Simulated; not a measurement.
# COFe3, a composed functional: a self-consistent calculation at fixed positions

Program: an electronic-structure code (development build), plane waves with its own PAW datasets. The cell is a stack of two films. It was generated, and needn't be a real material.

## Input

Lengths are in Å, energies in eV and positions fractional. Keys for the starting density, mixing and convergence are left out.

```yaml
crystal:
  lattice:
    - [2.547239, 0.03123, -0.042515]
    - [0.38809, -2.326817, -0.039327]
    - [-0.136437, 0.106803, 8.286307]
  atoms:
    - { symbol: C, position: [0.714327, 0.385533, 0.116014] }
    - { symbol: O, position: [0.268537, 0.816075, 0.120271] }
    - { symbol: Fe, position: [0.617457, 0.439086, 0.376924], spin: 4.0 }
    - { symbol: Fe, position: [0.073515, 0.858, 0.602772], spin: 4.0 }
    - { symbol: Fe, position: [0.607409, 0.438443, 0.832099], spin: 4.0 }
kpoints:
  mp_grid: { grid: [7, 8, 2], shift: [0.0, 0.0, 0.0] }
magnetization:
  spin_polarized: true
scf:
  occupations: { method: fermi_dirac }
hamiltonian:
  pseudopotentials: { kind: paw }
  xc: { exchange: { b88: 0.46, rpbe: 0.54 }, correlation: pbe }
basis:
  ecutwfc: 420
```

## Result

- Free energy: -14272.2391 eV per cell, -2854.4478 eV per atom (its zero depends on the PAW datasets)
- Energy extrapolated to zero smearing: -14272.1698 eV per cell
- Valence electrons: 58
- k-points at the start of the run: 58
- Spin: collinear
- Total spin moment of the cell: about 7.1 μB

Electrons near each atom are the smooth valence density's integral over a sphere (radii in Å: C 1.06, O 0.95, Fe 1.40). The spheres may overlap, only waves up to 11 Å⁻¹ are summed, and the values aren't ionic charges. The spin moments are the program's own, from other spheres that don't overlap.

| Atom | Electrons | Spin moment, μB |
|---|---|---|
| C 1 | 4.04 | -0.06 |
| O 2 | 5.82 | 0.03 |
| Fe 3 | 15.95 | 2.26 |
| Fe 4 | 16.12 | 2.35 |
| Fe 5 | 15.81 | 2.48 |

Long-wave Fourier components of the smooth valence density, as its integral over the cell times exp(-iG·r), in electrons:

| h k l | d, Å | Re | Im |
|---|---|---|---|
| 0 0 1 | 8.280 | -8.64 | 5.40 |
| 0 0 2 | 4.140 | -2.18 | 3.96 |
| 0 0 3 | 2.760 | -3.35 | -2.93 |
| 1 0 0 | 2.517 | -7.07 | 6.69 |
| 1 0 -1 | 2.427 | -6.70 | -3.85 |
| 1 0 1 | 2.389 | -5.59 | 4.48 |
| 0 1 0 | 2.331 | -11.5 | 2.39 |
| 0 1 -1 | 2.260 | -0.22 | -5.37 |
| 0 1 1 | 2.228 | -4.72 | -1.72 |
| 1 0 -2 | 2.178 | 22.5 | 16.0 |
| 1 0 2 | 2.124 | -10.9 | -23.3 |
| 0 0 4 | 2.070 | -24.2 | -12.4 |
| 0 1 -2 | 2.055 | -9.04 | 23.8 |
| 0 1 2 | 2.008 | 19.3 | -16.5 |

This state isn't known to be the ground state.
